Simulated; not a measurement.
# W2Mg2, PBE with spin-orbit coupling: a self-consistent calculation at fixed positions

Program: an electronic-structure code (development build), plane waves with its own PAW datasets. The cell matches entry 9015083 of the Crystallography Open Database, at 1.037 times its volume per atom.

## Input

Lengths are in Å, energies in eV and positions fractional. Keys for the starting density, mixing and convergence are left out.

```yaml
crystal:
  lattice:
    - [4.736514, 0.0, 0.0]
    - [0.0, 5.728348, 0.0]
    - [0.028682, 0.0, 4.979331]
  atoms:
    - { symbol: W, position: [0.0, 0.182, 0.25], spin: 1, spin_axis: [0.00576, 0.0, 0.99998] }
    - { symbol: W, position: [0.0, 0.818, 0.75], spin: -1, spin_axis: [0.00576, 0.0, 0.99998] }
    - { symbol: Mg, position: [0.5, 0.68, 0.25] }
    - { symbol: Mg, position: [0.5, 0.32, 0.75] }
kpoints:
  mp_grid: { grid: [4, 3, 4], shift: [0.5, 0.0, 0.0] }
magnetization:
  noncollinear: true
  spin_orbit: true
scf:
  occupations: { method: cold, width: 0.0207 }
hamiltonian:
  pseudopotentials: { kind: paw_fr }
  xc: pbe
basis:
  ecutwfc: 420
```

## Result

- Free energy: -24656.6165 eV per cell, -6164.1541 eV per atom (its zero depends on the PAW datasets)
- Energy extrapolated to zero smearing: -24656.6168 eV per cell
- Valence electrons: 48
- k-points at the start of the run: 32
- Spin: spinor wavefunctions
- Total spin moment of the cell: about (0.0, 0.0, 0.0) μB

Electrons near each atom are the smooth valence density's integral over a sphere (radii in Å: W 1.40, Mg 1.40). The spheres may overlap, only waves up to 11 Å⁻¹ are summed, and the values aren't ionic charges. The spin moments are the program's own, under a smooth weight round each atom that overlaps its neighbours', so an atom can show some of a neighbour's spin and they needn't add up to the total.

| Atom | Electrons | Spin moment (x, y, z), μB |
|---|---|---|
| W 1 | 11.80 | 1.80, 0.00, 0.01 |
| W 2 | 11.80 | -1.80, 0.00, -0.01 |
| Mg 3 | 8.63 | -0.01, 0.00, 0.00 |
| Mg 4 | 8.63 | 0.01, 0.00, 0.00 |

Long-wave Fourier components of the smooth valence density, as its integral over the cell times exp(-iG·r), in electrons:

| h k l | d, Å | Re | Im |
|---|---|---|---|
| 0 1 0 | 5.728 | 2.13 | 0.00 |
| 1 0 0 | 4.736 | 4.40 | 0.00 |
| 0 1 1 | 3.758 | -2.36 | 0.00 |
| 0 1 -1 | 3.758 | 2.36 | 0.00 |
| 1 1 0 | 3.650 | 13.9 | 0.00 |
| 1 -1 0 | 3.650 | 13.9 | 0.00 |
| 1 1 1 | 2.950 | -25.4 | 0.00 |
| 1 -1 1 | 2.950 | 25.4 | 0.00 |
| 1 1 -1 | 2.938 | 25.3 | 0.00 |
| 1 -1 -1 | 2.938 | -25.3 | 0.00 |
| 0 2 0 | 2.864 | -17.6 | 0.00 |
| 0 0 2 | 2.490 | -24.3 | 0.00 |
| 0 2 1 | 2.483 | -18.5 | 0.00 |
| 0 2 -1 | 2.483 | 18.5 | 0.00 |

This state isn't known to be the ground state.
